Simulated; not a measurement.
# N2Ag2O2C2, PBE: a self-consistent calculation at fixed positions

Program: an electronic-structure code (development build), plane waves with its own PAW datasets. The cell is strained, with displaced atoms. It was generated, and needn't be a real material.

## Input

Lengths are in Å, energies in eV and positions fractional. Keys for the starting density, mixing and convergence are left out.

```yaml
crystal:
  lattice:
    - [5.662027, 0.160984, -0.072518]
    - [0.187427, 6.29071, -0.127437]
    - [-0.045262, -0.068318, 3.436328]
  atoms:
    - { symbol: "N", position: [0.785129, 0.252997, 0.246596] }
    - { symbol: "N", position: [0.219793, 0.750852, 0.748957] }
    - { symbol: Ag, position: [0.995244, 0.009355, 0.005134] }
    - { symbol: Ag, position: [9.4e-05, 0.507219, 0.002563] }
    - { symbol: O, position: [0.350734, 0.259486, 0.452221] }
    - { symbol: O, position: [0.615028, 0.746401, 0.553105] }
    - { symbol: C, position: [0.580699, 0.237368, 0.33493] }
    - { symbol: C, position: [0.411676, 0.762057, 0.650954] }
kpoints:
  mp_grid: { grid: [3, 3, 5], shift: [0.0, 0.0, 0.0] }
magnetization:
  spin_polarized: false
scf:
  occupations: { method: fermi_dirac }
  lower_state_search: "off"
hamiltonian:
  pseudopotentials: { kind: paw }
  xc: pbe
basis:
  ecutwfc: 420
```

## Result

- Free energy: -17581.5990 eV per cell, -2197.6999 eV per atom (its zero depends on the PAW datasets)
- Energy extrapolated to zero smearing: -17581.5990 eV per cell
- Valence electrons: 68
- k-points at the start of the run: 23
- Spin: not polarised

Electrons near each atom are the smooth valence density's integral over a sphere (radii in Å: N 1.02, Ag 1.40, O 0.95, C 1.06). The spheres may overlap, only waves up to 11 Å⁻¹ are summed, and the values aren't ionic charges.

| Atom | Electrons |
|---|---|
| N 1 | 5.33 |
| N 2 | 5.47 |
| Ag 3 | 18.05 |
| Ag 4 | 17.85 |
| O 5 | 5.67 |
| O 6 | 5.96 |
| C 7 | 4.80 |
| C 8 | 5.70 |

Long-wave Fourier components of the smooth valence density, as its integral over the cell times exp(-iG·r), in electrons:

| h k l | d, Å | Re | Im |
|---|---|---|---|
| 0 1 0 | 6.279 | -0.01 | -0.19 |
| 1 0 0 | 5.653 | 22.1 | -0.52 |
| 1 1 0 | 4.327 | 3.32 | -0.55 |
| 1 -1 0 | 4.086 | -3.37 | 1.60 |
| 0 0 1 | 3.433 | 15.9 | -0.56 |
| 0 2 0 | 3.140 | 5.45 | -2.23 |
| 0 1 -1 | 3.063 | 13.4 | -0.35 |
| 1 0 -1 | 2.967 | 26.1 | 2.12 |
| 0 1 1 | 2.964 | -12.8 | -0.53 |
| 1 0 1 | 2.904 | 38.3 | 0.28 |
| 2 0 0 | 2.827 | 19.2 | 0.81 |
| 1 2 0 | 2.814 | 32.4 | -1.55 |
| 1 1 -1 | 2.751 | 1.32 | 0.80 |
| 1 -2 0 | 2.680 | 29.7 | 3.55 |

This state isn't known to be the ground state.
